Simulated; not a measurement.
# SnB2O5Mg, PBE: a self-consistent calculation at fixed positions

Program: an electronic-structure code (development build), plane waves with its own PAW datasets. The cell is a crystal's, with a point defect. It was generated, and needn't be a real material.

## Input

Lengths are in Å, energies in eV and positions fractional. Keys for the starting density, mixing and convergence are left out.

```yaml
crystal:
  lattice:
    - [2.392075, 4.178825, -0.042894]
    - [-2.405566, 4.186614, -0.029551]
    - [-2.415176, 1.353908, 5.104952]
  atoms:
    - { symbol: Sn, position: [0.499064, 0.008466, 0.496242] }
    - { symbol: B, position: [0.267394, 0.463719, 0.814293] }
    - { symbol: B, position: [0.72137, 0.548822, 0.188836] }
    - { symbol: O, position: [0.529766, 0.247552, 0.731409] }
    - { symbol: O, position: [0.234785, 0.795242, 0.726356] }
    - { symbol: O, position: [0.970872, 0.498276, 0.728483] }
    - { symbol: O, position: [0.778612, 0.197768, 0.264104] }
    - { symbol: O, position: [0.019481, 0.507858, 0.259168] }
    - { symbol: Mg, position: [0.005965, 4.7e-05, 0.99794] }
kpoints:
  mp_grid: { grid: [5, 5, 4], shift: [0.0, 0.5, 0.5] }
magnetization:
  spin_polarized: false
scf:
  occupations: { method: gaussian, width: 0.0181 }
  lower_state_search: "off"
hamiltonian:
  pseudopotentials: { kind: paw }
  xc: pbe
total_charge: 1
basis:
  ecutwfc: 420
```

## Result

- Free energy: -11106.3370 eV per cell, -1234.0374 eV per atom (its zero depends on the PAW datasets)
- Energy extrapolated to zero smearing: -11106.3366 eV per cell
- Valence electrons: 59
- k-points at the start of the run: 50
- Spin: not polarised

Electrons near each atom are the smooth valence density's integral over a sphere (radii in Å: Sn 1.40, B 1.15, O 0.95, Mg 1.40). The spheres may overlap, only waves up to 11 Å⁻¹ are summed, and the values aren't ionic charges.

| Atom | Electrons |
|---|---|
| Sn 1 | 12.06 |
| B 2 | 4.91 |
| B 3 | 3.86 |
| O 4 | 5.78 |
| O 5 | 5.79 |
| O 6 | 5.78 |
| O 7 | 5.73 |
| O 8 | 5.78 |
| Mg 9 | 9.02 |

Long-wave Fourier components of the smooth valence density, as its integral over the cell times exp(-iG·r), in electrons:

| h k l | d, Å | Re | Im |
|---|---|---|---|
| 0 0 1 | 5.110 | -3.99 | 5.40 |
| 1 1 0 | 4.053 | -1.37 | 4.93 |
| 0 1 1 | 4.018 | -5.95 | 0.59 |
| 1 0 0 | 3.997 | 4.22 | 0.90 |
| 1 0 -1 | 3.674 | 6.03 | 4.79 |
| 0 1 0 | 3.667 | 7.10 | -5.09 |
| 1 1 1 | 3.645 | 12.2 | 0.10 |
| 1 1 -1 | 2.850 | 17.3 | -2.03 |
| 0 1 2 | 2.816 | 23.0 | 4.71 |
| 1 0 1 | 2.799 | 22.0 | -4.29 |
| 0 0 2 | 2.555 | -7.16 | -1.43 |
| 1 0 -2 | 2.483 | -4.64 | -1.43 |
| 0 1 -1 | 2.474 | 2.51 | 0.82 |
| 1 1 2 | 2.452 | -1.38 | -3.58 |

This state isn't known to be the ground state.
